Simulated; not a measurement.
# Li2Br4Mn2Mo, r2SCAN: a self-consistent calculation at fixed positions

Program: an electronic-structure code (development build), plane waves with its own PAW datasets. The cell is a crystal's, with a point defect. It was generated, and needn't be a real material.

## Input

Lengths are in Å, energies in eV and positions fractional. Keys for the starting density, mixing and convergence are left out.

```yaml
crystal:
  lattice:
    - [0.054821, 4.029379, -0.096472]
    - [7.136478, -1.91972, 0.038913]
    - [0.009439, 0.169202, -6.976135]
  atoms:
    - { symbol: Li, position: [0.100713, 0.224053, 0.250637] }
    - { symbol: Li, position: [0.862337, 0.786187, 0.733647] }
    - { symbol: Br, position: [0.965156, 0.009928, 0.980669] }
    - { symbol: Br, position: [0.928138, 0.997617, 0.515243] }
    - { symbol: Br, position: [0.298405, 0.6379, 0.744096] }
    - { symbol: Br, position: [0.69222, 0.413377, 0.244895] }
    - { symbol: Mn, position: [0.650405, 0.259757, 0.776896] }
    - { symbol: Mn, position: [0.395812, 0.714236, 0.259258] }
    - { symbol: Mo, position: [0.361995, 0.410832, 0.990786] }
kpoints:
  mp_grid: { grid: [5, 3, 3], shift: [0.0, 0.0, 0.0] }
magnetization:
  spin_polarized: false
scf:
  occupations: { method: gaussian, width: 0.0664 }
  lower_state_search: "off"
hamiltonian:
  pseudopotentials: { kind: paw }
  xc: r2scan
basis:
  ecutwfc: 500
```

## Result

- Free energy: -24351.3410 eV per cell, -2705.7046 eV per atom (its zero depends on the PAW datasets)
- Energy extrapolated to zero smearing: -24351.3318 eV per cell
- Valence electrons: 78
- k-points at the start of the run: 23
- Spin: not polarised

Electrons near each atom are the smooth valence density's integral over a sphere (radii in Å: Li 1.40, Br 1.40, Mn 1.40, Mo 1.40). The spheres may overlap, only waves up to 11 Å⁻¹ are summed, and the values aren't ionic charges.

| Atom | Electrons |
|---|---|
| Li 1 | 3.22 |
| Li 2 | 3.53 |
| Br 3 | 6.12 |
| Br 4 | 6.16 |
| Br 5 | 6.25 |
| Br 6 | 6.38 |
| Mn 7 | 14.17 |
| Mn 8 | 13.82 |
| Mo 9 | 12.91 |

Long-wave Fourier components of the smooth valence density, as its integral over the cell times exp(-iG·r), in electrons:

| h k l | d, Å | Re | Im |
|---|---|---|---|
| 0 1 0 | 7.162 | -10.5 | -5.77 |
| 0 0 1 | 6.970 | 13.6 | 1.94 |
| 0 1 1 | 4.999 | 4.97 | -5.86 |
| 0 1 -1 | 4.991 | -23.9 | -13.4 |
| 1 0 0 | 3.902 | -14.5 | -1.99 |
| 1 -1 0 | 3.848 | 3.42 | 8.98 |
| 0 2 0 | 3.581 | -12.7 | 4.15 |
| 0 0 2 | 3.485 | -16.9 | 5.44 |
| 1 0 1 | 3.475 | -17.9 | -2.74 |
| 1 -1 1 | 3.436 | 19.8 | -3.50 |
| 1 0 -1 | 3.338 | 5.38 | -7.88 |
| 1 -1 -1 | 3.306 | -5.80 | 3.60 |
| 0 2 1 | 3.187 | 0.20 | 5.69 |
| 0 2 -1 | 3.183 | 4.46 | 9.53 |

This state isn't known to be the ground state.
